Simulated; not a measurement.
# Sb2Cd2Br2S4, a composed functional: a self-consistent calculation at fixed positions

Program: an electronic-structure code (development build), plane waves with its own PAW datasets. The cell matches entry 4001492 of the Crystallography Open Database, at 1.010 times its volume per atom.

## Input

Lengths are in Å, energies in eV and positions fractional. Keys for the starting density, mixing and convergence are left out.

```yaml
crystal:
  lattice:
    - [0.0, 3.94369, 0.0]
    - [6.489883, -1.971845, 0.0]
    - [0.187754, 0.0, -9.690371]
  atoms:
    - { symbol: Sb, position: [0.28673, 0.57346, 0.31185] }
    - { symbol: Sb, position: [0.71327, 0.42654, 0.68815] }
    - { symbol: Cd, position: [0.0, 0.0, 0.0] }
    - { symbol: Cd, position: [0.0, 0.0, 0.5] }
    - { symbol: Br, position: [0.36487, 0.72974, 0.92411] }
    - { symbol: Br, position: [0.63513, 0.27026, 0.07589] }
    - { symbol: S, position: [0.35424, 0.70848, 0.54971] }
    - { symbol: S, position: [0.64576, 0.29152, 0.45029] }
    - { symbol: S, position: [0.91539, 0.83078, 0.25877] }
    - { symbol: S, position: [0.08461, 0.16922, 0.74123] }
kpoints:
  mp_grid: { grid: [3, 2, 1], shift: [0, 0, 0] }
magnetization:
  spin_polarized: false
scf:
  occupations: { method: fermi_dirac }
hamiltonian:
  pseudopotentials: { kind: paw }
  xc:
    exchange: hjs_pbesol
    correlation: pbesol
    exx: { coeff: 0.315, omega: 0.289 }
basis:
  ecutwfc: 420
```

## Result

The hybrid ran on the mesh above. Its free energy and density were then corrected to a 5×3×2 mesh, by adding the change that a PBEsol run showed between the two meshes.

- Free energy: -38387.9455 eV per cell, -3838.7945 eV per atom (its zero depends on the PAW datasets)
- Valence electrons: 108
- k-points at the start of the run: 4
- Spin: not polarised

Electrons near each atom are the smooth valence density's integral over a sphere (radii in Å: Sb 1.40, Cd 1.40, Br 1.40, S 1.32). The spheres may overlap, only waves up to 11 Å⁻¹ are summed, and the values aren't ionic charges.

| Atom | Electrons |
|---|---|
| Sb 1 | 12.87 |
| Sb 2 | 12.87 |
| Cd 3 | 18.59 |
| Cd 4 | 18.63 |
| Br 5 | 6.09 |
| Br 6 | 6.09 |
| S 7 | 5.31 |
| S 8 | 5.31 |
| S 9 | 5.31 |
| S 10 | 5.31 |

Long-wave Fourier components of the smooth valence density, as its integral over the cell times exp(-iG·r), in electrons:

| h k l | d, Å | Re | Im |
|---|---|---|---|
| 0 0 1 | 9.690 | -10.3 | 0.00 |
| 0 1 0 | 6.489 | 13.7 | 0.00 |
| 0 1 1 | 5.441 | 19.6 | 0.00 |
| 0 1 -1 | 5.344 | -1.39 | 0.00 |
| 0 0 2 | 4.845 | 21.2 | 0.00 |
| 0 1 2 | 3.919 | 28.8 | 0.00 |
| 0 1 -2 | 3.847 | 48.1 | 0.00 |
| 1 0 0 | 3.773 | 22.3 | 0.00 |
| 1 -1 0 | 3.773 | 22.3 | 0.00 |
| 1 0 1 | 3.523 | -9.42 | 0.00 |
| 1 -1 -1 | 3.523 | -9.42 | 0.00 |
| 1 0 -1 | 3.510 | 11.1 | 0.00 |
| 1 -1 1 | 3.510 | 11.1 | 0.00 |
| 0 2 0 | 3.244 | 24.8 | 0.00 |

This state isn't known to be the ground state.
